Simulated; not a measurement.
# Cs2B2Br6, PBE: a self-consistent calculation at fixed positions

Program: an electronic-structure code (development build), plane waves with its own PAW datasets. The cell is a known structure type with other elements put in, at an estimated volume. It was generated, and needn't be a real material.

## Input

Lengths are in Å, energies in eV and positions fractional. Keys for the starting density, mixing and convergence are left out.

```yaml
crystal:
  lattice:
    - [7.436635, 0.0, 0.0]
    - [-3.718318, 6.440317, 0.0]
    - [0.0, 0.0, 6.206837]
  atoms:
    - { symbol: Cs, position: [0.3333, 0.6667, 0.75] }
    - { symbol: Cs, position: [0.6666, 0.3333, 0.25] }
    - { symbol: B, position: [0.0, 0.0, 0.0] }
    - { symbol: B, position: [0.0, 0.0, 0.5] }
    - { symbol: Br, position: [0.15752, 0.31504, 0.25] }
    - { symbol: Br, position: [0.84248, 0.15752, 0.75] }
    - { symbol: Br, position: [0.68496, 0.84248, 0.25] }
    - { symbol: Br, position: [0.84248, 0.68496, 0.75] }
    - { symbol: Br, position: [0.15752, 0.84248, 0.25] }
    - { symbol: Br, position: [0.31504, 0.15752, 0.75] }
kpoints:
  mp_grid: { grid: [3, 3, 3], shift: [0.0, 0.0, 0.5] }
magnetization:
  spin_polarized: false
scf:
  occupations: { method: gaussian, width: 0.0121 }
  lower_state_search: "off"
hamiltonian:
  pseudopotentials: { kind: paw }
  xc: pbe
total_charge: 2
basis:
  ecutwfc: 420
```

## Result

- Free energy: -28363.6867 eV per cell, -2836.3687 eV per atom (its zero depends on the PAW datasets)
- Energy extrapolated to zero smearing: -28363.6867 eV per cell
- Valence electrons: 64
- k-points at the start of the run: 8
- Spin: not polarised

Electrons near each atom are the smooth valence density's integral over a sphere (radii in Å: Cs 1.40, B 1.15, Br 1.40). The spheres may overlap, only waves up to 11 Å⁻¹ are summed, and the values aren't ionic charges.

| Atom | Electrons |
|---|---|
| Cs 1 | 6.65 |
| Cs 2 | 6.65 |
| B 3 | 1.88 |
| B 4 | 1.88 |
| Br 5 | 5.88 |
| Br 6 | 5.88 |
| Br 7 | 5.88 |
| Br 8 | 5.88 |
| Br 9 | 5.88 |
| Br 10 | 5.88 |

Long-wave Fourier components of the smooth valence density, as its integral over the cell times exp(-iG·r), in electrons:

| h k l | d, Å | Re | Im |
|---|---|---|---|
| 0 1 0 | 6.440 | 5.93 | 0.00 |
| 1 0 0 | 6.440 | 5.92 | 0.00 |
| 1 -1 0 | 6.440 | 5.92 | 0.00 |
| 0 1 1 | 4.469 | -2.20 | 0.00 |
| 0 1 -1 | 4.469 | 2.20 | 0.00 |
| 1 0 1 | 4.469 | 2.20 | 0.00 |
| 1 0 -1 | 4.469 | -2.20 | 0.00 |
| 1 -1 1 | 4.469 | -2.20 | 0.00 |
| 1 -1 -1 | 4.469 | 2.20 | 0.00 |
| 1 1 0 | 3.718 | 3.82 | 0.00 |
| 1 -2 0 | 3.718 | 3.82 | 0.00 |
| 2 -1 0 | 3.718 | 3.82 | 0.01 |
| 0 2 0 | 3.220 | -10.3 | 0.00 |
| 2 0 0 | 3.220 | -10.3 | 0.00 |

This state isn't known to be the ground state.
